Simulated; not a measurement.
# F12Cs4Cu2, PBE: a self-consistent calculation at fixed positions

Program: an electronic-structure code (development build), plane waves with its own PAW datasets. The cell is a slab in vacuum. It was generated, and needn't be a real material.

## Input

Lengths are in Å, energies in eV and positions fractional. Keys for the starting density, mixing and convergence are left out.

```yaml
crystal:
  lattice:
    - [6.555394, 0.0, 0.0]
    - [-3.428655, -5.631292, 0.0]
    - [0.0, 0.0, 20.005557]
  atoms:
    - { symbol: F, position: [0.024091, 0.967441, 0.177375] }
    - { symbol: F, position: [0.344029, 0.645743, 0.434821] }
    - { symbol: F, position: [0.295315, 0.699331, 0.076221] }
    - { symbol: F, position: [0.6195, 0.384191, 0.331225] }
    - { symbol: F, position: [0.420062, 0.96798, 0.177673] }
    - { symbol: F, position: [0.740365, 0.646166, 0.432692] }
    - { symbol: F, position: [0.03312, 0.58035, 0.177313] }
    - { symbol: F, position: [0.35434, 0.255326, 0.431495] }
    - { symbol: F, position: [0.898648, 0.702758, 0.075585] }
    - { symbol: F, position: [0.225168, 0.377011, 0.333629] }
    - { symbol: F, position: [0.296145, 0.099082, 0.07539] }
    - { symbol: F, position: [0.625735, 0.779771, 0.329421] }
    - { symbol: Cs, position: [0.835475, 0.173034, 0.064607] }
    - { symbol: Cs, position: [0.153653, 0.844718, 0.317474] }
    - { symbol: Cs, position: [0.490363, 0.506514, 0.189755] }
    - { symbol: Cs, position: [0.82526, 0.191755, 0.447636] }
    - { symbol: Cu, position: [0.162415, 0.838728, 0.126723] }
    - { symbol: Cu, position: [0.489582, 0.51692, 0.380769] }
kpoints:
  mp_grid: { grid: [3, 3, 1], shift: [0.5, 0.0, 0.0] }
magnetization:
  spin_polarized: false
scf:
  occupations: { method: fermi_dirac }
  lower_state_search: "off"
hamiltonian:
  pseudopotentials: { kind: paw }
  xc: pbe
basis:
  ecutwfc: 420
```

## Result

- Free energy: -45635.4439 eV per cell, -2535.3024 eV per atom (its zero depends on the PAW datasets)
- Energy extrapolated to zero smearing: -45635.2332 eV per cell
- Valence electrons: 158
- k-points at the start of the run: 5
- Spin: not polarised

Electrons near each atom are the smooth valence density's integral over a sphere (radii in Å: F 0.96, Cs 1.40, Cu 1.40). The spheres may overlap, only waves up to 11 Å⁻¹ are summed, and the values aren't ionic charges.

| Atom | Electrons |
|---|---|
| F 1 | 6.66 |
| F 2 | 6.63 |
| F 3 | 6.64 |
| F 4 | 6.67 |
| F 5 | 6.68 |
| F 6 | 6.68 |
| F 7 | 6.68 |
| F 8 | 6.66 |
| F 9 | 6.66 |
| F 10 | 6.68 |
| F 11 | 6.66 |
| F 12 | 6.66 |
| Cs 13 | 6.67 |
| Cs 14 | 6.68 |
| Cs 15 | 6.68 |
| Cs 16 | 6.67 |
| Cu 17 | 20.76 |
| Cu 18 | 20.86 |

Long-wave Fourier components of the smooth valence density, as its integral over the cell times exp(-iG·r), in electrons:

| h k l | d, Å | Re | Im |
|---|---|---|---|
| 0 0 1 | 20.006 | -2.75 | -104 |
| 0 0 2 | 10.003 | 4.02 | -0.56 |
| 0 0 3 | 6.668 | -5.76 | -67.6 |
| 1 -1 0 | 5.731 | 15.2 | -19.6 |
| 0 1 0 | 5.631 | -13.8 | 26.5 |
| 1 0 0 | 5.599 | -12.6 | -26.1 |
| 1 -1 1 | 5.510 | -45.6 | -32.7 |
| 1 -1 -1 | 5.510 | -12.7 | -9.64 |
| 0 1 1 | 5.421 | 52.5 | 24.6 |
| 0 1 -1 | 5.421 | 10.6 | 5.87 |
| 1 0 1 | 5.392 | 10.8 | -6.16 |
| 1 0 -1 | 5.392 | 51.5 | -24.3 |
| 0 0 4 | 5.001 | -54.6 | 5.47 |
| 1 -1 2 | 4.973 | -28.4 | 43.6 |

This state isn't known to be the ground state.
